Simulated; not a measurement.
# In2Dy2, r2SCAN: a self-consistent calculation at fixed positions

Program: an electronic-structure code (development build), plane waves with its own PAW datasets. The cell matches entry 2310273 of the Crystallography Open Database, at 0.966 times its volume per atom.

## Input

Lengths are in Å, energies in eV and positions fractional. Keys for the starting density, mixing and convergence are left out.

```yaml
crystal:
  lattice:
    - [3.74312016, 3.74312016, 0.0]
    - [0.0, 3.74312016, 3.74312016]
    - [3.74312016, 0.0, 3.74312016]
  atoms:
    - { symbol: In, position: [0.25, 0.25, 0.25], spin: 0.0 }
    - { symbol: In, position: [0.75, 0.75, 0.75], spin: 0.0 }
    - { symbol: Dy, position: [0.0, 0.0, 0.0], spin: 5.0 }
    - { symbol: Dy, position: [0.5, 0.5, 0.5], spin: 5.0 }
kpoints:
  mp_grid: { grid: [4, 4, 4], shift: [0.0, 0.0, 0.0] }
magnetization:
  spin_polarized: true
scf:
  occupations: { method: fermi_dirac }
hamiltonian:
  pseudopotentials: { kind: paw }
  xc: r2scan
basis:
  ecutwfc: 500
```

## Result

- Free energy: -32462.5446 eV per cell, -8115.6362 eV per atom (its zero depends on the PAW datasets)
- Energy extrapolated to zero smearing: -32462.4203 eV per cell
- Valence electrons: 66
- k-points at the start of the run: 36 (the crystal's symmetry wasn't imposed)
- Spin: collinear
- Total spin moment of the cell: about 9.5 μB

Electrons near each atom are the smooth valence density's integral over a sphere (radii in Å: In 1.40, Dy 1.40). The spheres may overlap, only waves up to 11 Å⁻¹ are summed, and the values aren't ionic charges. The spin moments are the program's own, from other spheres that don't overlap.

| Atom | Electrons | Spin moment, μB |
|---|---|---|
| In 1 | 11.58 | -0.03 |
| In 2 | 11.58 | -0.03 |
| Dy 3 | 17.81 | 4.68 |
| Dy 4 | 17.81 | 4.68 |

Long-wave Fourier components of the smooth valence density, as its integral over the cell times exp(-iG·r), in electrons:

| h k l | d, Å | Re | Im |
|---|---|---|---|
| 0 1 1 | 3.743 | 10.8 | 0.00 |
| 1 0 1 | 3.743 | 10.8 | 0.00 |
| 1 1 0 | 3.743 | 10.8 | 0.00 |
| 0 1 -1 | 2.647 | 36.2 | 0.00 |
| 1 0 -1 | 2.647 | 36.2 | 0.00 |
| 1 1 2 | 2.647 | 36.2 | 0.00 |
| 1 2 1 | 2.647 | 36.2 | 0.00 |
| 1 -1 0 | 2.647 | 36.2 | 0.00 |
| 2 1 1 | 2.647 | 36.2 | 0.00 |
| 0 0 2 | 2.161 | 8.67 | 0.00 |
| 0 2 0 | 2.161 | 8.71 | 0.00 |
| 2 0 0 | 2.161 | 8.67 | 0.00 |
| 2 2 2 | 2.161 | 8.71 | 0.00 |
| 0 2 2 | 1.872 | 24.5 | 0.00 |

This state isn't known to be the ground state. An open f shell has many self-consistent states, and a run often ends in a higher one.
